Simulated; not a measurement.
# Ni4As4Se4, PBE: a self-consistent calculation at fixed positions

Program: an electronic-structure code (development build), plane waves with its own PAW datasets. The cell is strained, with displaced atoms. It was generated, and needn't be a real material.

## Input

Lengths are in Å, energies in eV and positions fractional. Keys for the starting density, mixing and convergence are left out.

```yaml
crystal:
  lattice:
    - [5.852974, -0.091252, 0.036625]
    - [-0.091252, 5.85637, 0.040641]
    - [0.036625, 0.040641, 5.898959]
  atoms:
    - { symbol: Ni, position: [0.998472, 0.99824, 0.071293] }
    - { symbol: Ni, position: [0.51747, 0.993365, 0.525661] }
    - { symbol: Ni, position: [0.498437, 0.50049, 0.971983] }
    - { symbol: Ni, position: [0.993162, 0.515234, 0.528671] }
    - { symbol: As, position: [0.628413, 0.631419, 0.635584] }
    - { symbol: As, position: [0.900655, 0.356623, 0.136353] }
    - { symbol: As, position: [0.107622, 0.878515, 0.408582] }
    - { symbol: As, position: [0.365849, 0.057448, 0.88392] }
    - { symbol: Se, position: [0.408847, 0.394926, 0.390473] }
    - { symbol: Se, position: [0.128924, 0.621545, 0.895905] }
    - { symbol: Se, position: [0.842713, 0.142031, 0.631731] }
    - { symbol: Se, position: [0.591198, 0.895045, 0.087032] }
kpoints:
  mp_grid: { grid: [3, 3, 3], shift: [0.0, 0.0, 0.0] }
magnetization:
  spin_polarized: false
scf:
  occupations: { method: tetrahedron }
  lower_state_search: "off"
hamiltonian:
  pseudopotentials: { kind: paw }
  xc: pbe
basis:
  ecutwfc: 420
```

## Result

- Free energy: -64660.0448 eV per cell, -5388.3371 eV per atom (its zero depends on the PAW datasets)
- Valence electrons: 196
- k-points at the start of the run: 14
- Spin: not polarised

Electrons near each atom are the smooth valence density's integral over a sphere (radii in Å: Ni 1.38, As 1.40, Se 1.40). The spheres may overlap, only waves up to 11 Å⁻¹ are summed, and the values aren't ionic charges.

| Atom | Electrons |
|---|---|
| Ni 1 | 18.02 |
| Ni 2 | 18.02 |
| Ni 3 | 17.80 |
| Ni 4 | 17.90 |
| As 5 | 14.31 |
| As 6 | 14.07 |
| As 7 | 14.12 |
| As 8 | 14.51 |
| Se 9 | 15.03 |
| Se 10 | 15.18 |
| Se 11 | 15.18 |
| Se 12 | 15.47 |

Long-wave Fourier components of the smooth valence density, as its integral over the cell times exp(-iG·r), in electrons:

| h k l | d, Å | Re | Im |
|---|---|---|---|
| 0 0 1 | 5.898 | 0.11 | 5.64 |
| 0 1 0 | 5.854 | 3.47 | 5.07 |
| 1 0 0 | 5.851 | -3.08 | 3.23 |
| 1 -1 0 | 4.204 | -10.1 | 4.73 |
| 0 1 1 | 4.184 | -1.74 | -3.18 |
| 1 0 1 | 4.181 | -4.60 | -17.0 |
| 1 0 -1 | 4.127 | 0.77 | 2.77 |
| 0 1 -1 | 4.126 | 9.40 | 8.69 |
| 1 1 0 | 4.075 | 4.31 | -0.92 |
| 1 -1 -1 | 3.425 | 18.6 | 17.5 |
| 1 -1 1 | 3.422 | 17.5 | -4.69 |
| 1 1 1 | 3.382 | 20.7 | -15.5 |
| 1 1 -1 | 3.324 | 16.5 | 2.04 |
| 0 0 2 | 2.949 | 57.8 | -15.0 |

This state isn't known to be the ground state.
